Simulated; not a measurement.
# Ho2O2Cl2, a composed functional: a self-consistent calculation at fixed positions

Program: an electronic-structure code (development build), plane waves with its own PAW datasets. The cell matches entry 9009168 of the Crystallography Open Database, at 1.037 times its volume per atom.

## Input

Lengths are in Å, energies in eV and positions fractional. Keys for the starting density, mixing and convergence are left out.

```yaml
crystal:
  lattice:
    - [3.94051278, 0.0, 0.0]
    - [0.0, 3.94051278, 0.0]
    - [0.0, 0.0, 6.68257523]
  atoms:
    - { symbol: Ho, position: [0.0, 0.5, 0.17] }
    - { symbol: Ho, position: [0.5, 0.0, 0.83] }
    - { symbol: O, position: [0.0, 0.0, 0.0] }
    - { symbol: O, position: [0.5, 0.5, 0.0] }
    - { symbol: Cl, position: [0.0, 0.5, 0.63] }
    - { symbol: Cl, position: [0.5, 0.0, 0.37] }
kpoints:
  mp_grid: { grid: [5, 5, 3], shift: [0.5, 0.5, 0.5] }
magnetization:
  spin_polarized: false
scf:
  occupations: { method: fermi_dirac }
  lower_state_search: "off"
hamiltonian:
  pseudopotentials: { kind: paw }
  xc: { exchange: { b88: 0.53, rpbe: 0.47 }, correlation: pbe }
basis:
  ecutwfc: 420
```

## Result

- Free energy: -25993.4564 eV per cell, -4332.2427 eV per atom (its zero depends on the PAW datasets)
- Energy extrapolated to zero smearing: -25992.8038 eV per cell
- Valence electrons: 68
- k-points at the start of the run: 12
- Spin: not polarised

Electrons near each atom are the smooth valence density's integral over a sphere (radii in Å: Ho 1.40, O 0.95, Cl 1.28). The spheres may overlap, only waves up to 11 Å⁻¹ are summed, and the values aren't ionic charges.

| Atom | Electrons |
|---|---|
| Ho 1 | 18.93 |
| Ho 2 | 18.93 |
| O 3 | 5.69 |
| O 4 | 5.69 |
| Cl 5 | 6.25 |
| Cl 6 | 6.25 |

Long-wave Fourier components of the smooth valence density, as its integral over the cell times exp(-iG·r), in electrons:

| h k l | d, Å | Re | Im |
|---|---|---|---|
| 0 0 1 | 6.683 | 21.1 | 0.00 |
| 0 1 1 | 3.394 | 0.00 | 19.5 |
| 0 1 -1 | 3.394 | 0.00 | -19.5 |
| 1 0 1 | 3.394 | 0.00 | -19.5 |
| 1 0 -1 | 3.394 | 0.00 | 19.5 |
| 0 0 2 | 3.341 | -6.29 | 0.00 |
| 1 1 0 | 2.786 | -23.3 | 0.00 |
| 1 -1 0 | 2.786 | -23.3 | 0.00 |
| 1 1 1 | 2.572 | 0.22 | 0.00 |
| 1 1 -1 | 2.572 | 0.22 | 0.00 |
| 1 -1 1 | 2.572 | 0.22 | 0.00 |
| 1 -1 -1 | 2.572 | 0.22 | 0.00 |
| 0 1 2 | 2.549 | 0.00 | 25.6 |
| 0 1 -2 | 2.549 | 0.00 | -25.6 |

This state isn't known to be the ground state.
